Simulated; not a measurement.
# KMgF3, r2SCAN: a self-consistent calculation at fixed positions

Program: an electronic-structure code (development build), plane waves with its own PAW datasets. The cell matches entry 9006363 of the Crystallography Open Database, at 0.982 times its volume per atom.

## Input

Lengths are in Å, energies in eV and positions fractional. Keys for the starting density, mixing and convergence are left out.

```yaml
crystal:
  lattice:
    - [3.962113, 0.0, 0.0]
    - [0.0, 3.962113, 0.0]
    - [0.0, 0.0, 3.962113]
  atoms:
    - { symbol: K, position: [0.5, 0.5, 0.5] }
    - { symbol: Mg, position: [0.0, 0.0, 0.0] }
    - { symbol: F, position: [0.5, 0.0, 0.0] }
    - { symbol: F, position: [0.0, 0.5, 0.0] }
    - { symbol: F, position: [0.0, 0.0, 0.5] }
kpoints:
  mp_grid: { grid: [5, 5, 5], shift: [0.0, 0.0, 0.0] }
magnetization:
  spin_polarized: false
scf:
  occupations: { method: tetrahedron }
  lower_state_search: "off"
hamiltonian:
  pseudopotentials: { kind: paw }
  xc: r2scan
basis:
  ecutwfc: 500
```

## Result

- Free energy: -5907.3362 eV per cell, -1181.4672 eV per atom (its zero depends on the PAW datasets)
- Valence electrons: 40
- k-points at the start of the run: 10
- Spin: not polarised

Electrons near each atom are the smooth valence density's integral over a sphere (radii in Å: K 1.40, Mg 1.40, F 0.96). The spheres may overlap, only waves up to 11 Å⁻¹ are summed, and the values aren't ionic charges.

| Atom | Electrons |
|---|---|
| K 1 | 7.87 |
| Mg 2 | 9.96 |
| F 3 | 6.79 |
| F 4 | 6.79 |
| F 5 | 6.79 |

Long-wave Fourier components of the smooth valence density, as its integral over the cell times exp(-iG·r), in electrons:

| h k l | d, Å | Re | Im |
|---|---|---|---|
| 0 0 1 | 3.962 | 7.83 | 0.00 |
| 0 1 0 | 3.962 | 7.83 | 0.00 |
| 1 0 0 | 3.962 | 7.83 | 0.00 |
| 0 1 1 | 2.802 | 6.25 | 0.00 |
| 0 1 -1 | 2.802 | 6.25 | 0.00 |
| 1 0 1 | 2.802 | 6.25 | 0.00 |
| 1 0 -1 | 2.802 | 6.25 | 0.00 |
| 1 1 0 | 2.802 | 6.25 | 0.00 |
| 1 -1 0 | 2.802 | 6.25 | 0.00 |
| 1 1 1 | 2.288 | -11.3 | 0.00 |
| 1 1 -1 | 2.288 | -11.3 | 0.00 |
| 1 -1 1 | 2.288 | -11.3 | 0.00 |
| 1 -1 -1 | 2.288 | -11.3 | 0.00 |
| 0 0 2 | 1.981 | 20.6 | 0.00 |

This state isn't known to be the ground state.
